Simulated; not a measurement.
# Cr6F15K2, a composed functional +U: a self-consistent calculation at fixed positions

Program: an electronic-structure code (development build), plane waves with its own PAW datasets. The cell is a crystal's, with a point defect. It was generated, and needn't be a real material.

## Input

Lengths are in Å, energies in eV and positions fractional. Keys for the starting density, mixing and convergence are left out.

```yaml
crystal:
  lattice:
    - [4.335833, 8.815809, -0.25264]
    - [4.545841, -3.048278, 0.021563]
    - [-3.658111, -2.705553, -8.039719]
  atoms:
    - { symbol: Cr, position: [0.15881, 0.788002, 0.696881], spin: 3.0 }
    - { symbol: Cr, position: [0.662015, 0.292611, 0.711418], spin: 3.0 }
    - { symbol: Cr, position: [0.335702, 0.729638, 0.288949], spin: 3.0 }
    - { symbol: Cr, position: [0.829838, 0.210519, 0.294726], spin: 3.0 }
    - { symbol: F, position: [0.847951, 0.068714, 0.468319], spin: 0.0 }
    - { symbol: F, position: [0.337811, 0.561237, 0.468014], spin: 0.0 }
    - { symbol: F, position: [0.665881, 0.422862, 0.540745], spin: 0.0 }
    - { symbol: F, position: [0.16138, 0.92873, 0.542066], spin: 0.0 }
    - { symbol: Cr, position: [0.750632, 0.749135, 0.493096], spin: 3.0 }
    - { symbol: Cr, position: [0.251347, 0.252717, 0.511035], spin: 3.0 }
    - { symbol: K, position: [0.995372, 0.001894, 0.000376], spin: 0.0 }
    - { symbol: K, position: [0.499273, 0.493551, 0.994446], spin: 0.0 }
    - { symbol: F, position: [0.970106, 0.736883, 0.68458], spin: 0.0 }
    - { symbol: F, position: [0.471967, 0.247217, 0.667235], spin: 0.0 }
    - { symbol: F, position: [0.776357, 0.502164, 0.322677], spin: 0.0 }
    - { symbol: F, position: [0.272255, 0.0135, 0.322012], spin: 0.0 }
    - { symbol: F, position: [0.016299, 0.244056, 0.312334], spin: 0.0 }
    - { symbol: F, position: [0.735449, 0.009042, 0.678431], spin: 0.0 }
    - { symbol: F, position: [0.238151, 0.493532, 0.681085], spin: 0.0 }
    - { symbol: F, position: [0.298937, 0.987513, 0.90591], spin: 0.0 }
    - { symbol: F, position: [0.794612, 0.47329, 0.896621], spin: 0.0 }
    - { symbol: F, position: [0.213142, 0.523388, 0.095796], spin: 0.0 }
    - { symbol: F, position: [0.696774, 6.4e-05, 0.096471], spin: 0.0 }
kpoints:
  mp_grid: { grid: [2, 4, 3], shift: [0.0, 0.5, 0.5] }
magnetization:
  spin_polarized: true
scf:
  occupations: { method: fermi_dirac }
hamiltonian:
  pseudopotentials: { kind: paw }
  xc: { exchange: { rpw86: 0.33, rpbe: 0.67 }, correlation: vwn5 }
  hubbard:
    projectors: all-electron-ortho-atomic
    sites: [{ species: Cr, l: d, u_eff: 6.21 }]
basis:
  ecutwfc: 420
```

## Result

- Free energy: -35936.8409 eV per cell, -1562.4713 eV per atom (its zero depends on the PAW datasets)
- Energy extrapolated to zero smearing: -35936.7643 eV per cell
- Valence electrons: 207
- k-points at the start of the run: 12
- Spin: collinear

Electrons near each atom are the smooth valence density's integral over a sphere (radii in Å: Cr 1.40, F 0.96, K 1.40). The spheres may overlap, only waves up to 11 Å⁻¹ are summed, and the values aren't ionic charges. The spin moments are the program's own, from other spheres that don't overlap.

| Atom | Electrons | Spin moment, μB |
|---|---|---|
| Cr 1 | 14.53 | 2.68 |
| Cr 2 | 15.14 | 2.41 |
| Cr 3 | 13.96 | 2.75 |
| Cr 4 | 14.83 | 2.68 |
| F 5 | 6.82 | 0.03 |
| F 6 | 6.78 | 0.03 |
| F 7 | 6.80 | 0.02 |
| F 8 | 6.86 | 0.02 |
| Cr 9 | 13.15 | 3.10 |
| Cr 10 | 13.46 | 3.06 |
| K 11 | 7.77 | 0.00 |
| K 12 | 7.77 | 0.00 |
| F 13 | 6.82 | 0.04 |
| F 14 | 6.86 | 0.01 |
| F 15 | 6.85 | 0.02 |
| F 16 | 6.82 | 0.02 |
| F 17 | 6.82 | 0.03 |
| F 18 | 6.80 | 0.02 |
| F 19 | 6.83 | 0.03 |
| F 20 | 6.74 | 0.01 |
| F 21 | 6.82 | 0.01 |
| F 22 | 6.77 | 0.02 |
| F 23 | 6.76 | 0.03 |

Long-wave Fourier components of the smooth valence density, as its integral over the cell times exp(-iG·r), in electrons:

| h k l | d, Å | Re | Im |
|---|---|---|---|
| 1 0 0 | 8.708 | 6.49 | -0.48 |
| 0 0 1 | 8.140 | -48.5 | 7.38 |
| 1 0 -1 | 7.996 | -4.10 | 6.38 |
| 0 1 0 | 5.254 | 0.85 | -7.84 |
| 1 -1 0 | 5.032 | -2.95 | -8.00 |
| 0 1 -1 | 5.020 | 3.72 | 6.23 |
| 1 0 1 | 4.943 | -3.87 | -4.86 |
| 2 0 -1 | 4.847 | 2.19 | -7.45 |
| 1 0 -2 | 4.551 | -0.51 | -5.78 |
| 1 1 -1 | 4.466 | 37.5 | -3.40 |
| 2 0 0 | 4.354 | -68.8 | 5.54 |
| 1 -1 -1 | 4.320 | -54.4 | 2.11 |
| 1 -1 1 | 4.242 | 31.0 | 6.89 |
| 1 1 0 | 4.105 | 41.4 | 6.35 |

A later search on this cell and these settings reached a lower state, so the state above isn't the ground state.
